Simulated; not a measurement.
# N2, a composed functional: a self-consistent calculation at fixed positions

Program: an electronic-structure code (development build), plane waves with its own PAW datasets. The system is an isolated atom, molecule or cluster in a periodic box.

## Input

Lengths are in Å, energies in eV and positions fractional. Keys for the starting density, mixing and convergence are left out.

```yaml
crystal:
  lattice:
    - [11.099722, 0.0, 0.0]
    - [0.0, 9.133627, 0.0]
    - [0.0, 0.0, 11.618758]
  atoms:
    - { symbol: "N", position: [0.353393, 0.192479, 0.455779] }
    - { symbol: "N", position: [0.299164, 0.250803, 0.551546] }
kpoints:
  mp_grid: { grid: [1, 1, 1], shift: [0.0, 0.0, 0.0] }
magnetization:
  spin_polarized: false
scf:
  occupations: { method: fermi_dirac }
  lower_state_search: "off"
hamiltonian:
  pseudopotentials: { kind: paw }
  xc:
    exchange: { pbe: { weight: 1.0, kappa: 1.104, mu: 0.2208 } }
    correlation: pbe
basis:
  ecutwfc: 420
```

## Result

- Free energy: -767.3718 eV per cell, -383.6859 eV per atom (its zero depends on the PAW datasets)
- Energy extrapolated to zero smearing: -767.3718 eV per cell
- Valence electrons: 10
- k-points at the start of the run: 1
- Spin: not polarised

Electrons near each atom are the smooth valence density's integral over a sphere (radii in Å: N 1.02). The spheres may overlap, only waves up to 11 Å⁻¹ are summed, and the values aren't ionic charges.

| Atom | Electrons |
|---|---|
| N 1 | 4.67 |
| N 2 | 4.67 |

Long-wave Fourier components of the smooth valence density, as its integral over the cell times exp(-iG·r), in electrons:

| h k l | d, Å | Re | Im |
|---|---|---|---|
| 0 0 1 | 11.619 | -9.23 | 0.21 |
| 1 0 0 | 11.100 | -4.38 | -8.43 |
| 0 1 0 | 9.134 | 1.65 | -9.17 |
| 1 0 1 | 8.026 | 4.46 | 8.12 |
| 1 0 -1 | 8.026 | 3.65 | 7.44 |
| 0 1 1 | 7.181 | -1.25 | 8.00 |
| 0 1 -1 | 7.181 | -1.82 | 8.94 |
| 1 1 0 | 7.053 | -8.74 | 2.72 |
| 1 -1 0 | 7.053 | 6.79 | -5.24 |
| 1 1 1 | 6.029 | 7.98 | -2.68 |
| 1 1 -1 | 6.029 | 8.17 | -2.33 |
| 1 -1 1 | 6.029 | -6.88 | 5.57 |
| 1 -1 -1 | 6.029 | -5.63 | 4.14 |
| 0 0 2 | 5.809 | 7.20 | -0.33 |

This state isn't known to be the ground state.
